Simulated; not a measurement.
# Li2B2H8, a composed functional: a self-consistent calculation at fixed positions

Program: an electronic-structure code (development build), plane waves with its own PAW datasets. The cell is strained, with displaced atoms. It was generated, and needn't be a real material.

## Input

Lengths are in Å, energies in eV and positions fractional. Keys for the starting density, mixing and convergence are left out.

```yaml
crystal:
  lattice:
    - [2.091229, 3.699402, 0.042449]
    - [-2.170318, 3.745065, 0.029001]
    - [0.02189, 0.067151, 6.783286]
  atoms:
    - { symbol: Li, position: [0.338004, 0.330961, 0.996774] }
    - { symbol: Li, position: [0.667305, 0.661295, 0.501929] }
    - { symbol: B, position: [0.332606, 0.343885, 0.571527] }
    - { symbol: B, position: [0.669684, 0.675802, 0.072337] }
    - { symbol: H, position: [0.321736, 0.330776, 0.415688] }
    - { symbol: H, position: [0.668578, 0.663892, 0.921414] }
    - { symbol: H, position: [0.201366, 0.20052, 0.624816] }
    - { symbol: H, position: [0.796148, 0.407915, 0.128029] }
    - { symbol: H, position: [0.590967, 0.216495, 0.626001] }
    - { symbol: H, position: [0.788386, 0.807522, 0.124094] }
    - { symbol: H, position: [0.200424, 0.588096, 0.628549] }
    - { symbol: H, position: [0.416945, 0.784985, 0.128119] }
kpoints:
  mp_grid: { grid: [5, 5, 3], shift: [0.5, 0.0, 0.0] }
magnetization:
  spin_polarized: false
scf:
  occupations: { method: fermi_dirac }
  lower_state_search: "off"
hamiltonian:
  pseudopotentials: { kind: paw }
  xc: { exchange: r2scan, correlation: pbesol }
basis:
  ecutwfc: 500
```

## Result

- Free energy: -854.7705 eV per cell, -71.2309 eV per atom (its zero depends on the PAW datasets)
- Energy extrapolated to zero smearing: -854.7705 eV per cell
- Valence electrons: 20
- k-points at the start of the run: 38
- Spin: not polarised

Electrons near each atom are the smooth valence density's integral over a sphere (radii in Å: Li 1.40, B 1.15, H 0.66). The spheres may overlap, only waves up to 11 Å⁻¹ are summed, and the values aren't ionic charges.

| Atom | Electrons |
|---|---|
| Li 1 | 2.32 |
| Li 2 | 2.33 |
| B 3 | 4.51 |
| B 4 | 4.58 |
| H 5 | 0.90 |
| H 6 | 0.94 |
| H 7 | 0.89 |
| H 8 | 0.90 |
| H 9 | 0.95 |
| H 10 | 0.96 |
| H 11 | 0.98 |
| H 12 | 0.97 |

Long-wave Fourier components of the smooth valence density, as its integral over the cell times exp(-iG·r), in electrons:

| h k l | d, Å | Re | Im |
|---|---|---|---|
| 0 0 1 | 6.782 | 0.01 | 0.03 |
| 0 1 0 | 3.732 | -5.32 | 0.05 |
| 1 1 0 | 3.721 | -5.16 | 0.05 |
| 1 0 0 | 3.664 | -5.11 | 0.08 |
| 0 0 2 | 3.391 | 6.77 | -6.28 |
| 1 1 1 | 3.290 | -2.39 | -2.00 |
| 0 1 1 | 3.275 | 2.44 | 2.11 |
| 0 1 -1 | 3.264 | -1.88 | 2.39 |
| 1 0 1 | 3.245 | 2.04 | 2.29 |
| 1 1 -1 | 3.236 | 1.93 | -2.15 |
| 1 0 -1 | 3.203 | -2.26 | 2.20 |
| 1 1 2 | 2.531 | -2.73 | 0.67 |
| 0 1 2 | 2.515 | -2.51 | 0.79 |
| 1 0 2 | 2.508 | -2.49 | 0.84 |

This state isn't known to be the ground state.
